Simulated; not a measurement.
# TbCr3, r2SCAN: a self-consistent calculation at fixed positions

Program: an electronic-structure code (development build), plane waves with its own PAW datasets. The cell is a known structure type with other elements put in, at an estimated volume. It was generated, and needn't be a real material.

## Input

Lengths are in Å, energies in eV and positions fractional. Keys for the starting density, mixing and convergence are left out.

```yaml
crystal:
  lattice:
    - [3.98282942, 0.0, 0.0]
    - [0.0, 3.98282942, 0.0]
    - [0.0, 0.0, 3.98282942]
  atoms:
    - { symbol: Tb, position: [0.0, 0.0, 0.0] }
    - { symbol: Cr, position: [0.0, 0.5, 0.5] }
    - { symbol: Cr, position: [0.5, 0.0, 0.5] }
    - { symbol: Cr, position: [0.5, 0.5, 0.0] }
kpoints:
  mp_grid: { grid: [5, 5, 5], shift: [0.5, 0.5, 0.5] }
magnetization:
  spin_polarized: false
scf:
  occupations: { method: fermi_dirac, width: 0.0888 }
  lower_state_search: standard
hamiltonian:
  pseudopotentials: { kind: paw }
  xc: r2scan
basis:
  ecutwfc: 500
```

## Result

- Free energy: -20094.2140 eV per cell, -5023.5535 eV per atom (its zero depends on the PAW datasets)
- Energy extrapolated to zero smearing: -20094.0793 eV per cell
- Valence electrons: 61
- k-points at the start of the run: 63 (the crystal's symmetry wasn't imposed)
- Spin: not polarised

Electrons near each atom are the smooth valence density's integral over a sphere (radii in Å: Tb 1.40, Cr 1.40). The spheres may overlap, only waves up to 11 Å⁻¹ are summed, and the values aren't ionic charges.

| Atom | Electrons |
|---|---|
| Tb 1 | 17.26 |
| Cr 2 | 13.36 |
| Cr 3 | 13.36 |
| Cr 4 | 13.36 |

Long-wave Fourier components of the smooth valence density, as its integral over the cell times exp(-iG·r), in electrons:

| h k l | d, Å | Re | Im |
|---|---|---|---|
| 0 0 1 | 3.983 | 3.01 | 0.00 |
| 0 1 0 | 3.983 | 3.01 | 0.00 |
| 1 0 0 | 3.983 | 3.01 | 0.00 |
| 0 1 1 | 2.816 | 2.06 | 0.00 |
| 0 1 -1 | 2.816 | 2.04 | 0.00 |
| 1 0 1 | 2.816 | 2.06 | 0.00 |
| 1 0 -1 | 2.816 | 2.04 | 0.00 |
| 1 1 0 | 2.816 | 2.06 | 0.00 |
| 1 -1 0 | 2.816 | 2.04 | 0.00 |
| 1 1 1 | 2.300 | 31.6 | 0.00 |
| 1 1 -1 | 2.300 | 31.6 | 0.00 |
| 1 -1 1 | 2.300 | 31.6 | 0.00 |
| 1 -1 -1 | 2.300 | 31.6 | 0.00 |
| 0 0 2 | 1.991 | 27.1 | 0.00 |

This state isn't known to be the ground state.
